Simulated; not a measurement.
# V2Zr2Si2, PBE: a self-consistent calculation at fixed positions

Program: an electronic-structure code (development build), plane waves with its own PAW datasets. The cell is strained, with displaced atoms. It was generated, and needn't be a real material.

## Input

Lengths are in Å, energies in eV and positions fractional. Keys for the starting density, mixing and convergence are left out.

```yaml
crystal:
  lattice:
    - [3.817395, 0.012755, -0.033876]
    - [0.012755, 3.487229, 0.073207]
    - [-0.06612, 0.142888, 7.41048]
  atoms:
    - { symbol: V, position: [0.015403, 0.018411, 0.064075] }
    - { symbol: V, position: [0.463185, 0.527106, 0.01219] }
    - { symbol: Zr, position: [0.532572, 0.047854, 0.630412] }
    - { symbol: Zr, position: [0.969916, 0.480735, 0.383306] }
    - { symbol: Si, position: [0.524241, 0.054721, 0.256654] }
    - { symbol: Si, position: [0.923533, 0.512244, 0.742728] }
kpoints:
  mp_grid: { grid: [5, 5, 3], shift: [0.0, 0.5, 0.0] }
magnetization:
  spin_polarized: false
scf:
  occupations: { method: fermi_dirac }
  lower_state_search: "off"
hamiltonian:
  pseudopotentials: { kind: paw }
  xc: pbe
basis:
  ecutwfc: 420
```

## Result

- Free energy: -15465.8971 eV per cell, -2577.6495 eV per atom (its zero depends on the PAW datasets)
- Energy extrapolated to zero smearing: -15465.8266 eV per cell
- Valence electrons: 58
- k-points at the start of the run: 38
- Spin: not polarised

Electrons near each atom are the smooth valence density's integral over a sphere (radii in Å: V 1.40, Zr 1.40, Si 1.40). The spheres may overlap, only waves up to 11 Å⁻¹ are summed, and the values aren't ionic charges.

| Atom | Electrons |
|---|---|
| V 1 | 12.46 |
| V 2 | 12.34 |
| Zr 3 | 10.30 |
| Zr 4 | 10.28 |
| Si 5 | 4.00 |
| Si 6 | 3.69 |

Long-wave Fourier components of the smooth valence density, as its integral over the cell times exp(-iG·r), in electrons:

| h k l | d, Å | Re | Im |
|---|---|---|---|
| 0 0 1 | 7.405 | 7.62 | -4.98 |
| 1 0 0 | 3.817 | 0.04 | 1.01 |
| 0 0 2 | 3.703 | 12.8 | -8.52 |
| 0 1 0 | 3.485 | -0.26 | -2.91 |
| 1 0 -1 | 3.418 | 0.25 | 4.49 |
| 1 0 1 | 3.368 | -2.08 | -14.2 |
| 0 1 1 | 3.204 | -0.03 | 5.82 |
| 0 1 -1 | 3.105 | -0.06 | -1.01 |
| 1 0 -2 | 2.682 | -0.46 | -8.28 |
| 1 0 2 | 2.634 | -1.85 | 2.65 |
| 0 1 2 | 2.590 | -4.17 | -12.6 |
| 1 1 0 | 2.583 | 4.57 | -0.18 |
| 1 -1 0 | 2.564 | 3.30 | 1.71 |
| 0 1 -2 | 2.488 | -1.60 | 13.6 |

This state isn't known to be the ground state.
